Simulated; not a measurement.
# Bi4CoS7, a composed functional: a self-consistent calculation at fixed positions

Program: an electronic-structure code (development build), plane waves with its own PAW datasets. The cell is a slab in vacuum. It was generated, and needn't be a real material.

## Input

Lengths are in Å, energies in eV and positions fractional. Keys for the starting density, mixing and convergence are left out.

```yaml
crystal:
  lattice:
    - [6.860583, 0.0, 0.0]
    - [2.848641, 11.747183, 0.0]
    - [0.0, 0.0, 19.95057941]
  atoms:
    - { symbol: Bi, position: [0.152487, 0.092263, 0.52124891] }
    - { symbol: Bi, position: [0.684975, 0.923783, 0.47959815] }
    - { symbol: Bi, position: [0.485083, 0.36277, 0.57394721] }
    - { symbol: Bi, position: [0.304568, 0.669242, 0.43899958] }
    - { symbol: Co, position: [0.88357, 0.507748, 0.50857722] }
    - { symbol: S, position: [0.831094, 0.302997, 0.49617651] }
    - { symbol: S, position: [0.936, 0.701723, 0.50420852] }
    - { symbol: S, position: [0.325372, 0.877319, 0.5702645] }
    - { symbol: S, position: [0.463904, 0.153236, 0.46762714] }
    - { symbol: S, position: [0.550406, 0.581478, 0.57248647] }
    - { symbol: S, position: [0.287963, 0.442624, 0.44752654] }
    - { symbol: S, position: [0.998265, 0.010215, 0.42605279] }
kpoints:
  mp_grid: { grid: [3, 2, 1], shift: [0.0, 0.5, 0.0] }
magnetization:
  spin_polarized: false
scf:
  occupations: { method: gaussian, width: 0.1456 }
  lower_state_search: "off"
hamiltonian:
  pseudopotentials: { kind: paw }
  xc: { exchange: { slater: 0.23, rpw86: 0.77 }, correlation: lyp }
efield:
  axis: 3
  dipole_correction: true
basis:
  ecutwfc: 420
```

## Result

- Free energy: -60853.2416 eV per cell, -5071.1035 eV per atom (its zero depends on the PAW datasets)
- Energy extrapolated to zero smearing: -60853.1757 eV per cell
- Valence electrons: 119
- k-points at the start of the run: 3
- Spin: not polarised

Electrons near each atom are the smooth valence density's integral over a sphere (radii in Å: Bi 1.40, Co 1.39, S 1.32). The spheres may overlap, only waves up to 11 Å⁻¹ are summed, and the values aren't ionic charges.

| Atom | Electrons |
|---|---|
| Bi 1 | 12.73 |
| Bi 2 | 12.55 |
| Bi 3 | 12.57 |
| Bi 4 | 12.54 |
| Co 5 | 15.97 |
| S 6 | 5.05 |
| S 7 | 5.10 |
| S 8 | 5.00 |
| S 9 | 5.10 |
| S 10 | 5.01 |
| S 11 | 5.01 |
| S 12 | 5.17 |

Long-wave Fourier components of the smooth valence density, as its integral over the cell times exp(-iG·r), in electrons:

| h k l | d, Å | Re | Im |
|---|---|---|---|
| 0 0 1 | 19.951 | -112 | 1.44 |
| 0 1 0 | 11.747 | -8.94 | 0.97 |
| 0 1 1 | 10.123 | 13.8 | -5.10 |
| 0 1 -1 | 10.123 | 2.19 | 3.55 |
| 0 0 2 | 9.975 | 92.5 | -2.03 |
| 0 1 2 | 7.604 | -15.8 | 7.58 |
| 0 1 -2 | 7.604 | 4.91 | -7.07 |
| 1 0 0 | 6.667 | -3.88 | -3.94 |
| 0 0 3 | 6.650 | -66.8 | 1.42 |
| 1 1 0 | 6.492 | 3.86 | -2.73 |
| 1 0 1 | 6.324 | -0.23 | -3.43 |
| 1 0 -1 | 6.324 | 3.89 | 7.99 |
| 1 1 1 | 6.174 | 3.90 | 3.23 |
| 1 1 -1 | 6.174 | -6.40 | 3.46 |

This state isn't known to be the ground state.
